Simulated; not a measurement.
# SrIn3MgSe, r2SCAN: a self-consistent calculation at fixed positions

Program: an electronic-structure code (development build), plane waves with its own PAW datasets. The cell is a crystal's, with a point defect. It was generated, and needn't be a real material.

## Input

Lengths are in Å, energies in eV and positions fractional. Keys for the starting density, mixing and convergence are left out.

```yaml
crystal:
  lattice:
    - [0.00144, 5.02548, -0.000488]
    - [5.026757, 0.00144, 0.00305]
    - [2.509991, 2.514117, -6.768596]
  atoms:
    - { symbol: Sr, position: [0.99386, 0.998897, 0.003361] }
    - { symbol: In, position: [0.604749, 0.594619, 0.787045] }
    - { symbol: In, position: [0.392428, 0.394151, 0.222396] }
    - { symbol: In, position: [0.75618, 0.251777, 0.498437] }
    - { symbol: Mg, position: [0.260617, 0.748105, 0.494273] }
    - { symbol: Se, position: [0.577168, 0.181335, 0.820076] }
kpoints:
  mp_grid: { grid: [4, 4, 3], shift: [0.0, 0.0, 0.0] }
magnetization:
  spin_polarized: false
scf:
  occupations: { method: cold, width: 0.1021 }
  lower_state_search: "off"
hamiltonian:
  pseudopotentials: { kind: paw }
  xc: r2scan
basis:
  ecutwfc: 500
```

## Result

- Free energy: -27792.4809 eV per cell, -4632.0801 eV per atom (its zero depends on the PAW datasets)
- Energy extrapolated to zero smearing: -27792.4819 eV per cell
- Valence electrons: 75
- k-points at the start of the run: 26
- Spin: not polarised

Electrons near each atom are the smooth valence density's integral over a sphere (radii in Å: Sr 1.40, In 1.40, Mg 1.40, Se 1.40). The spheres may overlap, only waves up to 11 Å⁻¹ are summed, and the values aren't ionic charges.

| Atom | Electrons |
|---|---|
| Sr 1 | 8.02 |
| In 2 | 12.07 |
| In 3 | 11.45 |
| In 4 | 11.64 |
| Mg 5 | 8.74 |
| Se 6 | 16.07 |

Long-wave Fourier components of the smooth valence density, as its integral over the cell times exp(-iG·r), in electrons:

| h k l | d, Å | Re | Im |
|---|---|---|---|
| 0 0 1 | 6.770 | -1.47 | 12.5 |
| 0 1 0 | 4.714 | -4.12 | -14.5 |
| 1 0 1 | 4.712 | -19.6 | -9.42 |
| 1 0 0 | 4.711 | -21.3 | 8.16 |
| 0 1 1 | 4.711 | 5.60 | 1.55 |
| 1 1 1 | 3.555 | -4.18 | 6.55 |
| 1 -1 0 | 3.553 | -3.07 | -6.76 |
| 0 0 2 | 3.385 | -1.84 | 10.6 |
| 0 1 -1 | 3.360 | 4.64 | -7.58 |
| 1 0 2 | 3.358 | 15.6 | -10.9 |
| 1 0 -1 | 3.358 | 13.4 | 11.3 |
| 0 1 2 | 3.356 | 18.3 | 9.25 |
| 1 1 0 | 3.148 | 24.7 | 10.9 |
| 1 -1 1 | 3.147 | 26.0 | -11.7 |

This state isn't known to be the ground state.
